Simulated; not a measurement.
# Ti4Re2B4CdN2Cl2, r2SCAN: a self-consistent calculation at fixed positions

Program: an electronic-structure code (development build), plane waves with its own PAW datasets. The cell is a stack of two films. It was generated, and needn't be a real material.

## Input

Lengths are in Å, energies in eV and positions fractional. Keys for the starting density, mixing and convergence are left out.

```yaml
crystal:
  lattice:
    - [3.70266, 0.017946, -0.002744]
    - [0.02942, 5.874747, -0.008689]
    - [-0.009342, -0.018046, 11.974935]
  atoms:
    - { symbol: Ti, position: [0.636781, 0.268706, 0.18559] }
    - { symbol: Ti, position: [0.597505, 0.387786, 0.392844] }
    - { symbol: Ti, position: [0.600803, 0.893999, 0.025835] }
    - { symbol: Ti, position: [0.565247, 0.698997, 0.248028] }
    - { symbol: Re, position: [0.103829, 0.081912, 0.34305] }
    - { symbol: Re, position: [0.089011, 0.570319, 0.125661] }
    - { symbol: B, position: [0.089534, 0.516615, 0.285955] }
    - { symbol: B, position: [0.099302, 0.176149, 0.058888] }
    - { symbol: B, position: [0.072846, 0.697264, 0.366548] }
    - { symbol: B, position: [0.10684, 0.960281, 0.165898] }
    - { symbol: Cd, position: [0.075562, 0.258159, 0.72443] }
    - { symbol: "N", position: [0.058792, 0.569675, 0.581859] }
    - { symbol: "N", position: [0.105719, 0.023986, 0.85485] }
    - { symbol: Cl, position: [0.524312, 0.519247, 0.84488] }
    - { symbol: Cl, position: [0.571975, 0.081868, 0.600034] }
kpoints:
  mp_grid: { grid: [5, 3, 2], shift: [0.0, 0.0, 0.5] }
magnetization:
  spin_polarized: false
scf:
  occupations: { method: fermi_dirac, width: 0.1131 }
  lower_state_search: "off"
hamiltonian:
  pseudopotentials: { kind: paw }
  xc: r2scan
basis:
  ecutwfc: 500
```

## Result

- Free energy: -43600.0862 eV per cell, -2906.6724 eV per atom (its zero depends on the PAW datasets)
- Energy extrapolated to zero smearing: -43599.8021 eV per cell
- Valence electrons: 134
- k-points at the start of the run: 15
- Spin: not polarised

Electrons near each atom are the smooth valence density's integral over a sphere (radii in Å: Ti 1.40, Re 1.40, B 1.15, Cd 1.40, N 1.02, Cl 1.28). The spheres may overlap, only waves up to 11 Å⁻¹ are summed, and the values aren't ionic charges.

| Atom | Electrons |
|---|---|
| Ti 1 | 11.18 |
| Ti 2 | 11.01 |
| Ti 3 | 10.57 |
| Ti 4 | 11.66 |
| Re 5 | 13.61 |
| Re 6 | 14.12 |
| B 7 | 3.87 |
| B 8 | 2.65 |
| B 9 | 3.16 |
| B 10 | 2.97 |
| Cd 11 | 18.68 |
| N 12 | 4.18 |
| N 13 | 4.34 |
| Cl 14 | 6.12 |
| Cl 15 | 6.17 |

Long-wave Fourier components of the smooth valence density, as its integral over the cell times exp(-iG·r), in electrons:

| h k l | d, Å | Re | Im |
|---|---|---|---|
| 0 0 1 | 11.975 | 4.74 | -26.8 |
| 0 0 2 | 5.987 | -28.8 | -7.49 |
| 0 1 0 | 5.875 | -5.74 | -19.1 |
| 0 1 -1 | 5.280 | -13.4 | 8.08 |
| 0 1 1 | 5.268 | 17.0 | 20.2 |
| 0 1 -2 | 4.199 | 5.54 | 11.5 |
| 0 1 2 | 4.187 | 10.2 | 21.8 |
| 0 0 3 | 3.992 | 7.59 | -13.1 |
| 1 0 0 | 3.703 | 7.09 | -3.71 |
| 1 0 -1 | 3.539 | -12.8 | -10.3 |
| 1 0 1 | 3.536 | 5.08 | 14.6 |
| 0 1 -3 | 3.306 | 33.7 | -8.84 |
| 0 1 3 | 3.297 | -1.45 | -2.00 |
| 1 0 -2 | 3.151 | -12.3 | 12.7 |

This state isn't known to be the ground state.
